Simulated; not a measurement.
# F5Pb2Rb, r2SCAN: a self-consistent calculation at fixed positions

Program: an electronic-structure code (development build), plane waves with its own PAW datasets. The cell is a known structure type with other elements put in, at an estimated volume, with no exact symmetry. It was generated, and needn't be a real material.

## Input

Lengths are in Å, energies in eV and positions fractional. Keys for the starting density, mixing and convergence are left out.

```yaml
crystal:
  lattice:
    - [4.453034, 2.629194, 0.0]
    - [4.49434, -2.629194, 0.0]
    - [0.119758, -0.038581, -6.860741]
  atoms:
    - { symbol: F, position: [0.323, 0.315, 0.2] }
    - { symbol: F, position: [0.584, 0.916, 0.475] }
    - { symbol: Pb, position: [0.695, 0.605, 0.587] }
    - { symbol: F, position: [0.661, 0.673, 0.825] }
    - { symbol: F, position: [0.034, 0.366, 0.533] }
    - { symbol: Pb, position: [0.36, 0.26, 0.437] }
    - { symbol: F, position: [0.47, 0.48, 0.53] }
    - { symbol: Rb, position: [0.0, 0.0, 0.0] }
kpoints:
  mp_grid: { grid: [4, 4, 3], shift: [0.5, 0.5, 0.5] }
magnetization:
  spin_polarized: false
scf:
  occupations: { method: cold, width: 0.0514 }
  lower_state_search: "off"
hamiltonian:
  pseudopotentials: { kind: paw }
  xc: r2scan
basis:
  ecutwfc: 500
```

## Result

- Free energy: -31128.9499 eV per cell, -3891.1187 eV per atom (its zero depends on the PAW datasets)
- Energy extrapolated to zero smearing: -31128.9504 eV per cell
- Valence electrons: 72
- k-points at the start of the run: 24
- Spin: not polarised

Electrons near each atom are the smooth valence density's integral over a sphere (radii in Å: F 0.96, Pb 1.40, Rb 1.40). The spheres may overlap, only waves up to 11 Å⁻¹ are summed, and the values aren't ionic charges.

| Atom | Electrons |
|---|---|
| F 1 | 7.05 |
| F 2 | 7.53 |
| Pb 3 | 16.51 |
| F 4 | 7.02 |
| F 5 | 7.48 |
| Pb 6 | 16.56 |
| F 7 | 7.43 |
| Rb 8 | 7.45 |

Long-wave Fourier components of the smooth valence density, as its integral over the cell times exp(-iG·r), in electrons:

| h k l | d, Å | Re | Im |
|---|---|---|---|
| 0 0 1 | 6.861 | -28.4 | 2.79 |
| 0 1 0 | 4.549 | -13.0 | -6.43 |
| 1 0 0 | 4.518 | -15.4 | 2.10 |
| 1 1 0 | 4.473 | -17.0 | -5.05 |
| 0 1 1 | 3.815 | -0.43 | 0.01 |
| 1 0 1 | 3.780 | 0.10 | 0.38 |
| 1 1 1 | 3.777 | 32.4 | 5.35 |
| 0 1 -1 | 3.767 | 29.3 | 12.8 |
| 1 0 -1 | 3.766 | 31.9 | -2.04 |
| 1 1 -1 | 3.717 | -0.18 | -0.78 |
| 0 0 2 | 3.430 | 22.6 | -2.87 |
| 0 1 2 | 2.757 | -0.35 | 5.09 |
| 1 1 2 | 2.745 | -4.39 | -5.08 |
| 1 0 2 | 2.737 | 0.08 | -2.45 |

This state isn't known to be the ground state.
